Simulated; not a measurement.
# SrIC2, r2SCAN: a self-consistent calculation at fixed positions

Program: an electronic-structure code (development build), plane waves with its own PAW datasets. The cell is a known structure type with other elements put in, then strained and with its atoms displaced. It was generated, and needn't be a real material.

## Input

Lengths are in Å, energies in eV and positions fractional. Keys for the starting density, mixing and convergence are left out.

```yaml
crystal:
  lattice:
    - [4.703754, 0.085725, 0.054741]
    - [0.085725, 4.728924, -0.04898]
    - [0.04766, -0.042645, 4.035638]
  atoms:
    - { symbol: Sr, position: [0.537914, 0.492235, 0.544911] }
    - { symbol: I, position: [0.996903, 0.024419, 0.977629] }
    - { symbol: C, position: [0.515369, 0.966822, 0.978961] }
    - { symbol: C, position: [0.99035, 0.478955, 0.99555] }
kpoints:
  mp_grid: { grid: [4, 4, 5], shift: [0.0, 0.0, 0.0] }
magnetization:
  spin_polarized: false
scf:
  occupations: { method: fermi_dirac }
  lower_state_search: "off"
hamiltonian:
  pseudopotentials: { kind: paw }
  xc: r2scan
basis:
  ecutwfc: 500
```

## Result

- Free energy: -11579.1144 eV per cell, -2894.7786 eV per atom (its zero depends on the PAW datasets)
- Energy extrapolated to zero smearing: -11579.0649 eV per cell
- Valence electrons: 35
- k-points at the start of the run: 42
- Spin: not polarised

Electrons near each atom are the smooth valence density's integral over a sphere (radii in Å: Sr 1.40, I 1.40, C 1.06). The spheres may overlap, only waves up to 11 Å⁻¹ are summed, and the values aren't ionic charges.

| Atom | Electrons |
|---|---|
| Sr 1 | 7.98 |
| I 2 | 15.07 |
| C 3 | 3.35 |
| C 4 | 3.42 |

Long-wave Fourier components of the smooth valence density, as its integral over the cell times exp(-iG·r), in electrons:

| h k l | d, Å | Re | Im |
|---|---|---|---|
| 0 1 0 | 4.726 | 6.15 | -2.07 |
| 1 0 0 | 4.700 | 6.56 | 2.40 |
| 0 0 1 | 4.034 | 12.3 | 3.91 |
| 1 1 0 | 3.396 | 10.8 | -3.30 |
| 1 -1 0 | 3.273 | 10.4 | 1.34 |
| 0 1 -1 | 3.101 | 14.3 | -1.46 |
| 1 0 1 | 3.098 | 14.2 | -0.62 |
| 0 1 1 | 3.036 | 14.4 | -0.79 |
| 1 0 -1 | 3.026 | 14.7 | -0.39 |
| 1 1 1 | 2.600 | 1.69 | 0.90 |
| 1 1 -1 | 2.595 | 0.88 | -3.01 |
| 1 -1 1 | 2.582 | 1.36 | 5.12 |
| 1 -1 -1 | 2.503 | 1.47 | 1.23 |
| 0 2 0 | 2.363 | 13.9 | -1.03 |

This state isn't known to be the ground state.
